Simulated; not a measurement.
# Ag5Ba2LaS6, r2SCAN: a self-consistent calculation at fixed positions

Program: an electronic-structure code (development build), plane waves with its own PAW datasets. The cell is a known structure type with other elements put in, at an estimated volume, with no exact symmetry. It was generated, and needn't be a real material.

## Input

Lengths are in Å, energies in eV and positions fractional. Keys for the starting density, mixing and convergence are left out.

```yaml
crystal:
  lattice:
    - [0.03593455, 4.21810586, -0.01092588]
    - [7.15255838, -2.04995916, -0.06480596]
    - [1.0823331, 0.03685574, -11.41177607]
  atoms:
    - { symbol: Ag, position: [0.014337, 0.058103, 0.753957] }
    - { symbol: Ag, position: [0.970285, 0.952714, 0.247084] }
    - { symbol: Ag, position: [0.983417, 0.012742, 0.994838] }
    - { symbol: Ba, position: [0.241238, 0.520863, 0.303417] }
    - { symbol: Ba, position: [0.787832, 0.459473, 0.705047] }
    - { symbol: La, position: [0.500385, 0.004911, 0.488376] }
    - { symbol: S, position: [0.170908, 0.346944, 0.897946] }
    - { symbol: S, position: [0.839664, 0.674879, 0.093601] }
    - { symbol: S, position: [0.114898, 0.272689, 0.544617] }
    - { symbol: S, position: [0.870997, 0.732621, 0.44019] }
    - { symbol: Ag, position: [0.364402, 0.686018, 0.980064] }
    - { symbol: Ag, position: [0.700375, 0.288967, 0.052939] }
    - { symbol: S, position: [0.41834, 0.815496, 0.743436] }
    - { symbol: S, position: [0.597484, 0.168345, 0.262864] }
kpoints:
  mp_grid: { grid: [5, 3, 2], shift: [0.5, 0.0, 0.5] }
magnetization:
  spin_polarized: false
scf:
  occupations: { method: cold, width: 0.0143 }
  lower_state_search: "off"
hamiltonian:
  pseudopotentials: { kind: paw }
  xc: r2scan
basis:
  ecutwfc: 500
```

## Result

- Free energy: -61664.7804 eV per cell, -4404.6272 eV per atom (its zero depends on the PAW datasets)
- Energy extrapolated to zero smearing: -61664.7804 eV per cell
- Valence electrons: 162
- k-points at the start of the run: 15
- Spin: not polarised

Electrons near each atom are the smooth valence density's integral over a sphere (radii in Å: Ag 1.40, Ba 1.40, La 1.40, S 1.32). The spheres may overlap, only waves up to 11 Å⁻¹ are summed, and the values aren't ionic charges.

| Atom | Electrons |
|---|---|
| Ag 1 | 17.97 |
| Ag 2 | 18.04 |
| Ag 3 | 18.03 |
| Ba 4 | 7.35 |
| Ba 5 | 7.36 |
| La 6 | 8.13 |
| S 7 | 5.34 |
| S 8 | 5.38 |
| S 9 | 5.39 |
| S 10 | 5.39 |
| Ag 11 | 18.06 |
| Ag 12 | 18.00 |
| S 13 | 5.25 |
| S 14 | 5.41 |

Long-wave Fourier components of the smooth valence density, as the integral over the cell of the density times exp(-iG·r), in electrons:

| h k l | d, Å | Re | Im |
|---|---|---|---|
| 0 0 1 | 11.400 | 37.1 | -3.90 |
| 0 1 0 | 7.131 | 30.7 | -3.93 |
| 0 1 1 | 6.350 | 5.67 | -1.06 |
| 0 1 -1 | 5.781 | -5.25 | 0.40 |
| 0 0 2 | 5.700 | 10.3 | -1.81 |
| 0 1 2 | 4.697 | -24.2 | 4.04 |
| 0 1 -2 | 4.242 | -2.54 | -0.17 |
| 1 0 0 | 4.062 | 28.7 | 6.33 |
| 1 -1 0 | 4.027 | 17.1 | 12.2 |
| 1 0 1 | 3.869 | 14.9 | 5.59 |
| 1 -1 -1 | 3.827 | 13.1 | 5.69 |
| 0 0 3 | 3.800 | 31.6 | -8.20 |
| 1 0 -1 | 3.786 | -5.24 | 2.00 |
| 1 -1 1 | 3.768 | -8.19 | 10.2 |

This state isn't known to be the ground state.
